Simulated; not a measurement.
# Ag2F8Au2, r2SCAN: a self-consistent calculation at fixed positions

Program: an electronic-structure code (development build), plane waves with its own PAW datasets. The cell is a known structure type with other elements put in, at an estimated volume, with no exact symmetry. It was generated, and needn't be a real material.

## Input

Lengths are in Å, energies in eV and positions fractional. Keys for the starting density, mixing and convergence are left out.

```yaml
crystal:
  lattice:
    - [0.01779291, 5.90845322, -0.11263187]
    - [5.84922921, 0.01779291, -0.14943696]
    - [3.07307384, 3.06831226, -5.76199111]
  atoms:
    - { symbol: Ag, position: [0.270107, 0.259816, 0.487904] }
    - { symbol: Ag, position: [0.753606, 0.760803, 0.491842] }
    - { symbol: F, position: [0.545748, 0.054807, 0.233717] }
    - { symbol: F, position: [0.046409, 0.212372, 0.225368] }
    - { symbol: F, position: [0.206499, 0.721733, 0.242292] }
    - { symbol: F, position: [0.724708, 0.549118, 0.238771] }
    - { symbol: F, position: [0.947056, 0.779068, 0.764161] }
    - { symbol: F, position: [0.453971, 0.955513, 0.75034] }
    - { symbol: F, position: [0.290931, 0.447717, 0.764263] }
    - { symbol: F, position: [0.784083, 0.292084, 0.763189] }
    - { symbol: Au, position: [0.503602, 0.990826, 0.999693] }
    - { symbol: Au, position: [0.986517, 0.480977, 0.016894] }
kpoints:
  mp_grid: { grid: [4, 4, 3], shift: [0.5, 0.0, 0.5] }
magnetization:
  spin_polarized: false
scf:
  occupations: { method: fermi_dirac }
  lower_state_search: "off"
hamiltonian:
  pseudopotentials: { kind: paw }
  xc: r2scan
basis:
  ecutwfc: 500
```

## Result

- Free energy: -48004.1657 eV per cell, -4000.3471 eV per atom (its zero depends on the PAW datasets)
- Energy extrapolated to zero smearing: -48004.1655 eV per cell
- Valence electrons: 132
- k-points at the start of the run: 24
- Spin: not polarised

Electrons near each atom are the smooth valence density's integral over a sphere (radii in Å: Ag 1.40, F 0.96, Au 1.40). The spheres may overlap, only waves up to 11 Å⁻¹ are summed, and the values aren't ionic charges.

| Atom | Electrons |
|---|---|
| Ag 1 | 17.67 |
| Ag 2 | 17.68 |
| F 3 | 6.67 |
| F 4 | 6.81 |
| F 5 | 6.75 |
| F 6 | 6.75 |
| F 7 | 6.69 |
| F 8 | 6.65 |
| F 9 | 6.68 |
| F 10 | 6.72 |
| Au 11 | 18.18 |
| Au 12 | 18.46 |

Long-wave Fourier components of the smooth valence density, as the integral over the cell of the density times exp(-iG·r), in electrons:

| h k l | d, Å | Re | Im |
|---|---|---|---|
| 0 0 1 | 5.623 | 3.11 | -3.60 |
| 1 0 1 | 5.311 | 1.94 | -0.86 |
| 0 1 1 | 5.295 | -0.63 | -0.85 |
| 1 0 0 | 5.149 | -1.38 | 2.26 |
| 0 1 0 | 5.082 | 0.07 | -1.25 |
| 1 1 1 | 4.163 | -10.4 | -4.66 |
| 1 -1 0 | 4.144 | -10.7 | -0.39 |
| 1 1 2 | 3.450 | -54.8 | 0.91 |
| 1 -1 -1 | 3.351 | -51.7 | 1.90 |
| 1 -1 1 | 3.321 | -52.5 | 2.07 |
| 1 1 0 | 3.251 | -52.3 | 1.00 |
| 0 1 2 | 3.229 | -0.15 | 0.31 |
| 1 0 2 | 3.220 | -1.07 | -1.46 |
| 1 0 -1 | 3.112 | 2.30 | 3.40 |

This state isn't known to be the ground state.
